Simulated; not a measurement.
# Cs2Gd2Sm2Se6, PBE +U: a self-consistent calculation at fixed positions

Program: an electronic-structure code (development build), plane waves with its own PAW datasets. The cell is a known structure type with other elements put in, at an estimated volume. It was generated, and needn't be a real material.

## Input

Lengths are in Å, energies in eV and positions fractional. Keys for the starting density, mixing and convergence are left out.

```yaml
crystal:
  lattice:
    - [4.324082, 0.0, 0.0]
    - [2.162041, -8.045314, 0.0]
    - [0.0, 0.0, -11.370943]
  atoms:
    - { symbol: Cs, position: [0.73992, 0.52016, 0.75] }
    - { symbol: Cs, position: [0.26008, 0.47984, 0.25] }
    - { symbol: Gd, position: [0.0, 0.0, 0.0] }
    - { symbol: Gd, position: [0.0, 0.0, 0.5] }
    - { symbol: Sm, position: [0.45994, 0.08012, 0.75] }
    - { symbol: Sm, position: [0.54006, 0.91988, 0.25] }
    - { symbol: Se, position: [0.38003, 0.23994, 0.94435] }
    - { symbol: Se, position: [0.61997, 0.76006, 0.44435] }
    - { symbol: Se, position: [0.61997, 0.76006, 0.05565] }
    - { symbol: Se, position: [0.38003, 0.23994, 0.55565] }
    - { symbol: Se, position: [0.0541, 0.8918, 0.75] }
    - { symbol: Se, position: [0.9459, 0.1082, 0.25] }
kpoints:
  mp_grid: { grid: [4, 3, 2], shift: [0.5, 0.5, 0.0] }
magnetization:
  spin_polarized: false
scf:
  occupations: { method: fermi_dirac }
hamiltonian:
  pseudopotentials: { kind: paw }
  xc: pbe
  hubbard:
    projectors: atomic
    sites:
      - { species: Gd, l: f, u_eff: 5.25 }
      - { species: Sm, l: f, u_eff: 2.43 }
basis:
  ecutwfc: 420
```

## Result

- Free energy: -79299.3132 eV per cell, -6608.2761 eV per atom (its zero depends on the PAW datasets)
- Energy extrapolated to zero smearing: -79299.1024 eV per cell
- Valence electrons: 182
- k-points at the start of the run: 12
- Spin: not polarised

Electrons near each atom are the smooth valence density's integral over a sphere (radii in Å: Cs 1.40, Gd 1.40, Sm 1.40, Se 1.40). The spheres may overlap, only waves up to 11 Å⁻¹ are summed, and the values aren't ionic charges.

| Atom | Electrons |
|---|---|
| Cs 1 | 6.69 |
| Cs 2 | 6.69 |
| Gd 3 | 15.87 |
| Gd 4 | 15.87 |
| Sm 5 | 14.03 |
| Sm 6 | 14.03 |
| Se 7 | 15.16 |
| Se 8 | 15.16 |
| Se 9 | 15.16 |
| Se 10 | 15.16 |
| Se 11 | 15.28 |
| Se 12 | 15.28 |

Eigenvalues of the Hubbard occupation matrices (for one spin):

- Gd 3 4f: 0.00 0.00 0.01 0.90 0.99 0.99 1.00
- Gd 4 4f: 0.00 0.00 0.01 0.90 0.99 0.99 1.00
- Sm 5 4f: 0.02 0.02 0.02 0.02 0.74 0.95 0.96
- Sm 6 4f: 0.02 0.02 0.02 0.02 0.74 0.95 0.96

Long-wave Fourier components of the smooth valence density, as its integral over the cell times exp(-iG·r), in electrons:

| h k l | d, Å | Re | Im |
|---|---|---|---|
| 0 1 0 | 8.045 | 70.3 | 0.00 |
| 0 1 1 | 6.568 | 13.1 | 0.00 |
| 0 1 -1 | 6.568 | -13.1 | 0.00 |
| 0 0 2 | 5.686 | 6.71 | 0.00 |
| 0 1 2 | 4.643 | -0.83 | 0.00 |
| 0 1 -2 | 4.643 | -0.83 | 0.00 |
| 1 0 0 | 4.176 | -9.50 | 0.00 |
| 1 1 0 | 4.176 | -9.50 | 0.00 |
| 0 2 0 | 4.023 | 1.15 | 0.00 |
| 1 0 1 | 3.920 | 16.6 | 0.00 |
| 1 0 -1 | 3.920 | -16.6 | 0.00 |
| 1 1 1 | 3.920 | -16.6 | 0.00 |
| 1 1 -1 | 3.920 | 16.6 | 0.00 |
| 0 2 1 | 3.792 | -2.10 | 0.00 |

This state isn't known to be the ground state.
